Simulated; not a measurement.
# Ni3TmB2, PBE: a self-consistent calculation at fixed positions

Program: an electronic-structure code (development build), plane waves with its own PAW datasets. The cell is a known structure type with other elements put in, at an estimated volume. It was generated, and needn't be a real material.

## Input

Lengths are in Å, energies in eV and positions fractional. Keys for the starting density, mixing and convergence are left out.

```yaml
crystal:
  lattice:
    - [2.665372, 4.616556, 0.0]
    - [-2.665372, 4.616556, 0.0]
    - [0.0, 0.0, 2.940158]
  atoms:
    - { symbol: Ni, position: [0.5, 0.5, 0.5] }
    - { symbol: Ni, position: [0.5, 0.0, 0.5] }
    - { symbol: Ni, position: [0.0, 0.5, 0.5] }
    - { symbol: Tm, position: [0.0, 0.0, 0.0] }
    - { symbol: B, position: [0.3333, 0.3334, 0.0] }
    - { symbol: B, position: [0.6666, 0.6667, 0.0] }
kpoints:
  mp_grid: { grid: [4, 4, 6], shift: [0.0, 0.0, 0.0] }
magnetization:
  spin_polarized: false
scf:
  occupations: { method: fermi_dirac, width: 0.045 }
  lower_state_search: "off"
hamiltonian:
  pseudopotentials: { kind: paw }
  xc: pbe
basis:
  ecutwfc: 420
```

## Result

- Free energy: -30744.2613 eV per cell, -5124.0435 eV per atom (its zero depends on the PAW datasets)
- Energy extrapolated to zero smearing: -30744.1946 eV per cell
- Valence electrons: 83
- k-points at the start of the run: 28
- Spin: not polarised

Electrons near each atom are the smooth valence density's integral over a sphere (radii in Å: Ni 1.38, Tm 1.40, B 1.15). The spheres may overlap, only waves up to 11 Å⁻¹ are summed, and the values aren't ionic charges.

| Atom | Electrons |
|---|---|
| Ni 1 | 17.99 |
| Ni 2 | 17.99 |
| Ni 3 | 17.99 |
| Tm 4 | 21.01 |
| B 5 | 2.82 |
| B 6 | 2.82 |

Long-wave Fourier components of the smooth valence density, as its integral over the cell times exp(-iG·r), in electrons:

| h k l | d, Å | Re | Im |
|---|---|---|---|
| 0 1 0 | 4.617 | 1.11 | 0.00 |
| 1 0 0 | 4.617 | 1.11 | 0.00 |
| 1 1 0 | 4.617 | 1.11 | 0.00 |
| 0 0 1 | 2.940 | -22.1 | 0.00 |
| 1 -1 0 | 2.665 | 3.94 | 0.00 |
| 1 2 0 | 2.665 | 3.94 | 0.00 |
| 2 1 0 | 2.665 | 3.94 | 0.00 |
| 0 1 1 | 2.480 | 25.3 | 0.00 |
| 0 1 -1 | 2.480 | 25.3 | 0.00 |
| 1 0 1 | 2.480 | 25.3 | 0.00 |
| 1 0 -1 | 2.480 | 25.3 | 0.00 |
| 1 1 1 | 2.480 | 25.3 | 0.00 |
| 1 1 -1 | 2.480 | 25.3 | 0.00 |
| 0 2 0 | 2.308 | 47.3 | 0.00 |

This state isn't known to be the ground state.
